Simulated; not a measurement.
# Bi4La2Au2, a composed functional: a self-consistent calculation at fixed positions

Program: an electronic-structure code (development build), plane waves with its own PAW datasets. The cell is disordered. It was generated, and needn't be a real material.

## Input

Lengths are in Å, energies in eV and positions fractional. Keys for the starting density, mixing and convergence are left out.

```yaml
crystal:
  lattice:
    - [5.650032, 0.538117, 0.124494]
    - [-0.345118, 6.528053, 0.234118]
    - [1.372353, 0.337115, 6.549088]
  atoms:
    - { symbol: Bi, position: [0.307416, 0.222447, 0.478858] }
    - { symbol: Bi, position: [0.435091, 0.509931, 0.113622] }
    - { symbol: La, position: [0.826119, 0.965733, 0.444656] }
    - { symbol: La, position: [0.896535, 0.185025, 0.918313] }
    - { symbol: Bi, position: [0.602555, 0.521425, 0.661719] }
    - { symbol: Bi, position: [0.372237, 0.961122, 0.124704] }
    - { symbol: Au, position: [0.912856, 0.515178, 0.255545] }
    - { symbol: Au, position: [0.104414, 0.599807, 0.651697] }
kpoints:
  mp_grid: { grid: [3, 3, 3], shift: [0.0, 0.0, 0.0] }
magnetization:
  spin_polarized: false
scf:
  occupations: { method: fermi_dirac }
  lower_state_search: "off"
hamiltonian:
  pseudopotentials: { kind: paw }
  xc: { exchange: r2scan, correlation: pbesol }
basis:
  ecutwfc: 500
```

## Result

- Free energy: -88609.1066 eV per cell, -11076.1383 eV per atom (its zero depends on the PAW datasets)
- Energy extrapolated to zero smearing: -88609.0226 eV per cell
- Valence electrons: 120
- k-points at the start of the run: 14
- Spin: not polarised

Electrons near each atom are the smooth valence density's integral over a sphere (radii in Å: Bi 1.40, La 1.40, Au 1.40). The spheres may overlap, only waves up to 11 Å⁻¹ are summed, and the values aren't ionic charges.

| Atom | Electrons |
|---|---|
| Bi 1 | 13.04 |
| Bi 2 | 12.90 |
| La 3 | 8.21 |
| La 4 | 8.20 |
| Bi 5 | 12.97 |
| Bi 6 | 12.98 |
| Au 7 | 17.86 |
| Au 8 | 17.87 |

Long-wave Fourier components of the smooth valence density, as its integral over the cell times exp(-iG·r), in electrons:

| h k l | d, Å | Re | Im |
|---|---|---|---|
| 0 1 0 | 6.521 | -29.9 | -1.34 |
| 0 0 1 | 6.506 | -11.8 | -10.1 |
| 1 0 0 | 5.523 | 3.16 | -7.51 |
| 1 0 1 | 4.782 | -10.5 | 4.47 |
| 0 1 1 | 4.766 | 4.35 | -5.47 |
| 0 1 -1 | 4.460 | 9.70 | 6.29 |
| 1 1 0 | 4.271 | -8.79 | -0.52 |
| 1 -1 0 | 4.160 | -5.53 | -9.23 |
| 1 1 1 | 3.995 | 3.68 | -0.84 |
| 1 0 -1 | 3.804 | -9.95 | -1.84 |
| 1 -1 1 | 3.731 | -15.3 | 11.9 |
| 1 -1 -1 | 3.316 | -0.49 | 3.07 |
| 0 2 0 | 3.260 | 33.5 | -18.0 |
| 1 1 -1 | 3.257 | 23.7 | -28.2 |

This state isn't known to be the ground state.
